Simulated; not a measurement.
# O4N4Nb4, a composed functional: a self-consistent calculation at fixed positions

Program: an electronic-structure code (development build), plane waves with its own PAW datasets. The cell is strained, with displaced atoms. It was generated, and needn't be a real material.

## Input

Lengths are in Å, energies in eV and positions fractional. Keys for the starting density, mixing and convergence are left out.

```yaml
crystal:
  lattice:
    - [4.99911, 0.030731, 0.074388]
    - [0.031121, 5.13808, -0.135138]
    - [-0.851192, -0.142921, 4.998314]
  atoms:
    - { symbol: O, position: [0.058788, 0.330232, 0.336114] }
    - { symbol: O, position: [0.932081, 0.819973, 0.153596] }
    - { symbol: O, position: [0.939576, 0.667551, 0.634572] }
    - { symbol: O, position: [0.06736, 0.170147, 0.842769] }
    - { symbol: "N", position: [0.441741, 0.76055, 0.487076] }
    - { symbol: "N", position: [0.53743, 0.241952, 0.005175] }
    - { symbol: "N", position: [0.591722, 0.257685, 0.531919] }
    - { symbol: "N", position: [0.436718, 0.752654, 0.985076] }
    - { symbol: Nb, position: [0.27911, 0.057592, 0.195999] }
    - { symbol: Nb, position: [0.705767, 0.540302, 0.267524] }
    - { symbol: Nb, position: [0.727001, 0.940374, 0.792707] }
    - { symbol: Nb, position: [0.26464, 0.454739, 0.70924] }
kpoints:
  mp_grid: { grid: [4, 4, 4], shift: [0.5, 0.0, 0.5] }
magnetization:
  spin_polarized: false
scf:
  occupations: { method: fermi_dirac }
  lower_state_search: "off"
hamiltonian:
  pseudopotentials: { kind: paw }
  xc: { exchange: { slater: 0.79, b88: 0.21 }, correlation: pbe }
basis:
  ecutwfc: 420
```

## Result

- Free energy: -21434.0487 eV per cell, -1786.1707 eV per atom (its zero depends on the PAW datasets)
- Energy extrapolated to zero smearing: -21434.0477 eV per cell
- Valence electrons: 96
- k-points at the start of the run: 32
- Spin: not polarised

Electrons near each atom are the smooth valence density's integral over a sphere (radii in Å: O 0.95, N 1.02, Nb 1.40). The spheres may overlap, only waves up to 11 Å⁻¹ are summed, and the values aren't ionic charges.

| Atom | Electrons |
|---|---|
| O 1 | 5.77 |
| O 2 | 5.72 |
| O 3 | 5.80 |
| O 4 | 5.77 |
| N 5 | 4.87 |
| N 6 | 5.04 |
| N 7 | 4.81 |
| N 8 | 5.00 |
| Nb 9 | 11.93 |
| Nb 10 | 11.84 |
| Nb 11 | 11.86 |
| Nb 12 | 11.85 |

Long-wave Fourier components of the smooth valence density, as its integral over the cell times exp(-iG·r), in electrons:

| h k l | d, Å | Re | Im |
|---|---|---|---|
| 0 1 0 | 5.132 | -0.61 | -0.05 |
| 0 0 1 | 5.005 | 2.02 | 0.20 |
| 1 0 0 | 4.941 | -3.08 | -0.05 |
| 1 0 -1 | 3.820 | -1.74 | -1.66 |
| 0 1 -1 | 3.684 | 13.2 | -1.16 |
| 1 1 0 | 3.565 | -10.7 | -0.45 |
| 1 -1 0 | 3.553 | 10.0 | 0.22 |
| 0 1 1 | 3.490 | 12.1 | 0.42 |
| 1 0 1 | 3.275 | -0.84 | -0.25 |
| 1 1 -1 | 3.131 | 23.8 | -0.48 |
| 1 -1 -1 | 3.002 | 26.3 | -0.55 |
| 1 -1 1 | 2.803 | -14.5 | -1.86 |
| 1 1 1 | 2.720 | -17.5 | -0.99 |
| 0 2 0 | 2.566 | -3.05 | 0.52 |

This state isn't known to be the ground state.
